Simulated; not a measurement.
# Li3Bi, PBE: a self-consistent calculation at fixed positions

Program: an electronic-structure code (development build), plane waves with its own PAW datasets. The cell is a known structure type with other elements put in, then strained and with its atoms displaced. It was generated, and needn't be a real material.

## Input

Lengths are in Å, energies in eV and positions fractional. Keys for the starting density, mixing and convergence are left out.

```yaml
crystal:
  lattice:
    - [-0.039624, 3.44814, 3.456836]
    - [3.300372, -0.034235, 3.451447]
    - [3.260214, 3.402592, 0.005924]
  atoms:
    - { symbol: Li, position: [0.301879, 0.243457, 0.257213] }
    - { symbol: Li, position: [0.690087, 0.866419, 0.667821] }
    - { symbol: Bi, position: [0.965844, 0.962461, 0.013996] }
    - { symbol: Li, position: [0.445618, 0.536267, 0.509112] }
kpoints:
  mp_grid: { grid: [5, 5, 5], shift: [0.0, 0.0, 0.5] }
magnetization:
  spin_polarized: false
scf:
  occupations: { method: fermi_dirac }
  lower_state_search: "off"
hamiltonian:
  pseudopotentials: { kind: paw }
  xc: pbe
basis:
  ecutwfc: 420
```

## Result

- Free energy: -13012.3119 eV per cell, -3253.0780 eV per atom (its zero depends on the PAW datasets)
- Energy extrapolated to zero smearing: -13012.3090 eV per cell
- Valence electrons: 24
- k-points at the start of the run: 63
- Spin: not polarised

Electrons near each atom are the smooth valence density's integral over a sphere (radii in Å: Li 1.40, Bi 1.40). The spheres may overlap, only waves up to 11 Å⁻¹ are summed, and the values aren't ionic charges.

| Atom | Electrons |
|---|---|
| Li 1 | 2.72 |
| Li 2 | 2.76 |
| Bi 3 | 13.00 |
| Li 4 | 2.48 |

Long-wave Fourier components of the smooth valence density, as its integral over the cell times exp(-iG·r), in electrons:

| h k l | d, Å | Re | Im |
|---|---|---|---|
| 1 0 0 | 3.956 | 6.57 | 1.44 |
| 0 1 0 | 3.948 | 9.41 | 2.32 |
| 1 1 1 | 3.894 | 8.40 | 3.38 |
| 0 0 1 | 3.885 | 6.83 | -1.05 |
| 1 1 0 | 3.451 | 6.37 | 5.45 |
| 1 0 1 | 3.442 | 7.81 | 0.88 |
| 0 1 1 | 3.299 | 6.60 | 1.16 |
| 2 1 1 | 2.441 | 9.22 | 3.72 |
| 0 1 -1 | 2.433 | 9.41 | 0.19 |
| 1 -1 0 | 2.410 | 9.45 | 1.66 |
| 1 2 1 | 2.385 | 9.33 | 1.63 |
| 1 0 -1 | 2.385 | 10.1 | 1.67 |
| 1 1 2 | 2.354 | 9.79 | 1.92 |
| 2 0 1 | 2.083 | 5.55 | 1.35 |

This state isn't known to be the ground state.
